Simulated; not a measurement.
# Rh4Ge4, r2SCAN: a self-consistent calculation at fixed positions

Program: an electronic-structure code (development build), plane waves with its own PAW datasets. The cell matches entry 9008941 of the Crystallography Open Database, at 0.972 times its volume per atom.

## Input

Lengths are in Å, energies in eV and positions fractional. Keys for the starting density, mixing and convergence are left out.

```yaml
crystal:
  lattice:
    - [6.417747, 0.0, 0.0]
    - [0.0, 5.645241, 0.0]
    - [0.0, 0.0, 3.218778]
  atoms:
    - { symbol: Rh, position: [0.202, 0.007, 0.25] }
    - { symbol: Rh, position: [0.798, 0.993, 0.75] }
    - { symbol: Rh, position: [0.702, 0.493, 0.75] }
    - { symbol: Rh, position: [0.298, 0.507, 0.25] }
    - { symbol: Ge, position: [0.564, 0.191, 0.25] }
    - { symbol: Ge, position: [0.436, 0.809, 0.75] }
    - { symbol: Ge, position: [0.064, 0.309, 0.75] }
    - { symbol: Ge, position: [0.936, 0.691, 0.25] }
kpoints:
  mp_grid: { grid: [3, 3, 6], shift: [0.0, 0.0, 0.0] }
magnetization:
  spin_polarized: false
scf:
  occupations: { method: tetrahedron }
  lower_state_search: "off"
hamiltonian:
  pseudopotentials: { kind: paw }
  xc: r2scan
basis:
  ecutwfc: 500
```

## Result

- Free energy: -42877.1151 eV per cell, -5359.6394 eV per atom (its zero depends on the PAW datasets)
- Valence electrons: 124
- k-points at the start of the run: 16
- Spin: not polarised

Electrons near each atom are the smooth valence density's integral over a sphere (radii in Å: Rh 1.40, Ge 1.40). The spheres may overlap, only waves up to 11 Å⁻¹ are summed, and the values aren't ionic charges.

| Atom | Electrons |
|---|---|
| Rh 1 | 16.60 |
| Rh 2 | 16.60 |
| Rh 3 | 16.60 |
| Rh 4 | 16.60 |
| Ge 5 | 13.40 |
| Ge 6 | 13.40 |
| Ge 7 | 13.40 |
| Ge 8 | 13.40 |

Long-wave Fourier components of the smooth valence density, as its integral over the cell times exp(-iG·r), in electrons:

| h k l | d, Å | Re | Im |
|---|---|---|---|
| 1 1 0 | 4.239 | 0.72 | 0.00 |
| 1 -1 0 | 4.239 | 0.72 | 0.00 |
| 2 0 0 | 3.209 | -9.58 | 0.00 |
| 1 0 1 | 2.877 | -24.8 | 0.00 |
| 1 0 -1 | 2.877 | 24.8 | 0.00 |
| 0 2 0 | 2.823 | 13.1 | 0.00 |
| 2 1 0 | 2.790 | -25.7 | 0.00 |
| 2 -1 0 | 2.790 | 25.7 | 0.00 |
| 1 2 0 | 2.584 | 6.20 | 0.00 |
| 1 -2 0 | 2.584 | -6.20 | 0.00 |
| 1 1 1 | 2.563 | 29.6 | 0.00 |
| 1 1 -1 | 2.563 | -29.6 | 0.00 |
| 1 -1 1 | 2.563 | -29.6 | 0.00 |
| 1 -1 -1 | 2.563 | 29.6 | 0.00 |

This state isn't known to be the ground state.
